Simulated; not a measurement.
# Rb4Au4F4, a composed functional: a self-consistent calculation at fixed positions

Program: an electronic-structure code (development build), plane waves with its own PAW datasets. The cell is a known structure type with other elements put in, then strained and with its atoms displaced. It was generated, and needn't be a real material.

## Input

Lengths are in Å, energies in eV and positions fractional. Keys for the starting density, mixing and convergence are left out.

```yaml
crystal:
  lattice:
    - [0.001861, 0.002131, 5.900421]
    - [4.86104, -4.86162, 2.949988]
    - [4.852759, 4.8552, -2.946926]
  atoms:
    - { symbol: Rb, position: [0.235773, 0.163777, 0.167933] }
    - { symbol: Rb, position: [0.514217, 0.212136, 0.785867] }
    - { symbol: Rb, position: [0.241607, 0.81664, 0.802225] }
    - { symbol: Rb, position: [0.914272, 0.823126, 0.169194] }
    - { symbol: Au, position: [0.904811, 0.191755, 0.51081] }
    - { symbol: Au, position: [0.91331, 0.505081, 0.794553] }
    - { symbol: Au, position: [0.549708, 0.783316, 0.468688] }
    - { symbol: Au, position: [0.571123, 0.517483, 0.199024] }
    - { symbol: F, position: [0.746568, 0.196224, 0.151386] }
    - { symbol: F, position: [0.062681, 0.161263, 0.808397] }
    - { symbol: F, position: [0.710087, 0.813327, 0.803254] }
    - { symbol: F, position: [0.449648, 0.826038, 0.202347] }
kpoints:
  mp_grid: { grid: [4, 3, 3], shift: [0.5, 0.5, 0.5] }
magnetization:
  spin_polarized: false
scf:
  occupations: { method: fermi_dirac }
  lower_state_search: "off"
hamiltonian:
  pseudopotentials: { kind: paw }
  xc: { exchange: r2scan, correlation: pbe }
basis:
  ecutwfc: 500
```

## Result

- Free energy: -68994.2479 eV per cell, -5749.5207 eV per atom (its zero depends on the PAW datasets)
- Energy extrapolated to zero smearing: -68994.1831 eV per cell
- Valence electrons: 140
- k-points at the start of the run: 18
- Spin: not polarised

Electrons near each atom are the smooth valence density's integral over a sphere (radii in Å: Rb 1.40, Au 1.40, F 0.96). The spheres may overlap, only waves up to 11 Å⁻¹ are summed, and the values aren't ionic charges.

| Atom | Electrons |
|---|---|
| Rb 1 | 7.56 |
| Rb 2 | 7.51 |
| Rb 3 | 7.54 |
| Rb 4 | 7.53 |
| Au 5 | 17.82 |
| Au 6 | 17.82 |
| Au 7 | 18.07 |
| Au 8 | 17.86 |
| F 9 | 6.74 |
| F 10 | 6.81 |
| F 11 | 6.76 |
| F 12 | 6.89 |

Long-wave Fourier components of the smooth valence density, as its integral over the cell times exp(-iG·r), in electrons:

| h k l | d, Å | Re | Im |
|---|---|---|---|
| 0 1 0 | 6.875 | -1.21 | 3.03 |
| 0 0 1 | 6.866 | -1.93 | 0.11 |
| 1 0 0 | 5.045 | -4.48 | 28.2 |
| 1 1 0 | 5.044 | 3.85 | -41.8 |
| 1 1 -1 | 5.042 | -1.12 | 40.2 |
| 1 0 -1 | 5.042 | 0.76 | -37.6 |
| 0 1 -1 | 4.859 | -15.6 | -0.03 |
| 0 1 1 | 4.857 | -3.98 | -2.01 |
| 1 -1 0 | 3.501 | 1.98 | 15.5 |
| 1 2 0 | 3.500 | 7.96 | -15.1 |
| 1 2 -1 | 3.500 | -8.40 | 2.00 |
| 1 0 1 | 3.500 | 2.94 | 19.3 |
| 1 -1 -1 | 3.499 | -2.05 | -9.56 |
| 1 1 1 | 3.499 | -6.26 | -6.46 |

This state isn't known to be the ground state.
